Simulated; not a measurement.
# Sm2Ru5Ga9, a composed functional: a self-consistent calculation at fixed positions

Program: an electronic-structure code (development build), plane waves with its own PAW datasets. The cell is strained, with displaced atoms. It was generated, and needn't be a real material.

## Input

Lengths are in Å, energies in eV and positions fractional. Keys for the starting density, mixing and convergence are left out.

```yaml
crystal:
  lattice:
    - [0.002655, 6.089855, -0.054477]
    - [5.926666, 0.002655, 0.066072]
    - [2.892193, 3.106004, -6.657467]
  atoms:
    - { symbol: Sm, position: [0.520018, 0.996791, 0.991885] }
    - { symbol: Sm, position: [0.993382, 0.503464, 0.002764] }
    - { symbol: Ru, position: [0.172821, 0.181286, 0.633817] }
    - { symbol: Ru, position: [0.825194, 0.818754, 0.381281] }
    - { symbol: Ru, position: [0.748839, 0.272758, 0.501509] }
    - { symbol: Ru, position: [0.264143, 0.766185, 0.489407] }
    - { symbol: Ru, position: [0.494806, 0.499576, 0.014603] }
    - { symbol: Ga, position: [0.439332, 0.436196, 0.711951] }
    - { symbol: Ga, position: [0.440767, 0.861382, 0.685888] }
    - { symbol: Ga, position: [0.857423, 0.85304, 0.691022] }
    - { symbol: Ga, position: [0.855676, 0.447937, 0.697502] }
    - { symbol: Ga, position: [0.551333, 0.132287, 0.289066] }
    - { symbol: Ga, position: [0.554723, 0.555039, 0.31231] }
    - { symbol: Ga, position: [0.155414, 0.569784, 0.295404] }
    - { symbol: Ga, position: [0.138322, 0.124824, 0.29719] }
    - { symbol: Ga, position: [0.977725, 0.988271, 0.02743] }
kpoints:
  mp_grid: { grid: [3, 4, 3], shift: [0.5, 0.5, 0.0] }
magnetization:
  spin_polarized: false
scf:
  occupations: { method: fermi_dirac }
  lower_state_search: standard
hamiltonian:
  pseudopotentials: { kind: paw }
  xc: { exchange: r2scan, correlation: pbe }
basis:
  ecutwfc: 500
```

## Result

- Free energy: -80069.4034 eV per cell, -5004.3377 eV per atom (its zero depends on the PAW datasets)
- Energy extrapolated to zero smearing: -80069.1952 eV per cell
- Valence electrons: 229
- k-points at the start of the run: 18
- Spin: not polarised

Electrons near each atom are the smooth valence density's integral over a sphere (radii in Å: Sm 1.40, Ru 1.40, Ga 1.40). The spheres may overlap, only waves up to 11 Å⁻¹ are summed, and the values aren't ionic charges.

| Atom | Electrons |
|---|---|
| Sm 1 | 13.90 |
| Sm 2 | 13.86 |
| Ru 3 | 15.19 |
| Ru 4 | 15.45 |
| Ru 5 | 15.46 |
| Ru 6 | 15.61 |
| Ru 7 | 15.37 |
| Ga 8 | 12.53 |
| Ga 9 | 12.55 |
| Ga 10 | 12.62 |
| Ga 11 | 12.62 |
| Ga 12 | 12.59 |
| Ga 13 | 12.64 |
| Ga 14 | 12.60 |
| Ga 15 | 12.65 |
| Ga 16 | 12.22 |

Long-wave Fourier components of the smooth valence density, as its integral over the cell times exp(-iG·r), in electrons:

| h k l | d, Å | Re | Im |
|---|---|---|---|
| 0 0 1 | 6.661 | -25.0 | -3.23 |
| 1 0 1 | 5.576 | -8.22 | 1.25 |
| 1 0 0 | 5.501 | -5.95 | 2.24 |
| 0 1 0 | 5.459 | -3.87 | 3.34 |
| 0 1 1 | 5.370 | -4.07 | -4.57 |
| 1 1 1 | 4.249 | 5.40 | 2.16 |
| 1 -1 0 | 4.244 | 6.18 | -1.70 |
| 1 -1 1 | 3.626 | 5.34 | 2.95 |
| 1 0 2 | 3.619 | -0.12 | 2.31 |
| 0 1 -1 | 3.592 | -5.86 | -0.16 |
| 1 1 0 | 3.588 | 8.56 | 0.16 |
| 1 1 2 | 3.577 | 3.62 | -1.61 |
| 1 0 -1 | 3.558 | -0.22 | 1.76 |
| 1 -1 -1 | 3.534 | 5.51 | 4.31 |

This state isn't known to be the ground state.
